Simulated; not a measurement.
# W4Te8, r2SCAN: a self-consistent calculation at fixed positions

Program: an electronic-structure code (development build), plane waves with its own PAW datasets. The cell is strained, with displaced atoms. It was generated, and needn't be a real material.

## Input

Lengths are in Å, energies in eV and positions fractional. Keys for the starting density, mixing and convergence are left out.

```yaml
crystal:
  lattice:
    - [6.176527, -0.165181, -0.15864]
    - [-0.091925, 3.522866, -0.100748]
    - [-0.355311, -0.405472, 14.580661]
  atoms:
    - { symbol: W, position: [0.542331, 0.971592, 0.98756] }
    - { symbol: W, position: [0.441825, 0.511607, 0.479629] }
    - { symbol: W, position: [0.892619, 0.495459, 0.006488] }
    - { symbol: W, position: [0.075304, 0.051402, 0.499624] }
    - { symbol: Te, position: [0.283024, 0.509855, 0.09644] }
    - { symbol: Te, position: [0.707246, 0.021932, 0.58277] }
    - { symbol: Te, position: [0.340188, 0.989549, 0.345258] }
    - { symbol: Te, position: [0.655706, 0.498644, 0.842539] }
    - { symbol: Te, position: [0.890851, 0.482958, 0.387182] }
    - { symbol: Te, position: [0.188136, 0.987328, 0.891157] }
    - { symbol: Te, position: [0.785555, 0.96404, 0.13575] }
    - { symbol: Te, position: [0.202051, 0.503212, 0.634458] }
kpoints:
  mp_grid: { grid: [3, 5, 2], shift: [0.0, 0.5, 0.5] }
magnetization:
  spin_polarized: false
scf:
  occupations: { method: cold, width: 0.0445 }
  lower_state_search: "off"
hamiltonian:
  pseudopotentials: { kind: paw }
  xc: r2scan
basis:
  ecutwfc: 500
```

## Result

- Free energy: -97546.5150 eV per cell, -8128.8762 eV per atom (its zero depends on the PAW datasets)
- Energy extrapolated to zero smearing: -97546.5134 eV per cell
- Valence electrons: 184
- k-points at the start of the run: 15
- Spin: not polarised

Electrons near each atom are the smooth valence density's integral over a sphere (radii in Å: W 1.40, Te 1.40). The spheres may overlap, only waves up to 11 Å⁻¹ are summed, and the values aren't ionic charges.

| Atom | Electrons |
|---|---|
| W 1 | 12.57 |
| W 2 | 12.43 |
| W 3 | 12.48 |
| W 4 | 12.69 |
| Te 5 | 14.20 |
| Te 6 | 14.28 |
| Te 7 | 14.23 |
| Te 8 | 14.14 |
| Te 9 | 14.27 |
| Te 10 | 14.18 |
| Te 11 | 14.33 |
| Te 12 | 14.25 |

Long-wave Fourier components of the smooth valence density, as the integral over the cell of the density times exp(-iG·r), in electrons:

| h k l | d, Å | Re | Im |
|---|---|---|---|
| 0 0 1 | 14.548 | -0.72 | -2.62 |
| 0 0 2 | 7.274 | 51.7 | 4.59 |
| 1 0 0 | 6.164 | -1.25 | -3.24 |
| 1 0 -1 | 5.785 | -5.33 | 14.2 |
| 1 0 1 | 5.572 | -5.74 | 7.67 |
| 0 0 3 | 4.849 | -2.32 | -2.45 |
| 1 0 -2 | 4.829 | -1.85 | 5.39 |
| 1 0 2 | 4.586 | 6.26 | -3.12 |
| 1 0 -3 | 3.912 | 1.31 | -6.38 |
| 1 0 3 | 3.718 | 3.37 | -12.9 |
| 0 0 4 | 3.637 | -36.5 | -13.2 |
| 0 1 0 | 3.515 | -0.85 | 1.25 |
| 0 1 -1 | 3.463 | -1.41 | 14.0 |
| 0 1 1 | 3.372 | 2.58 | 1.36 |

This state isn't known to be the ground state.
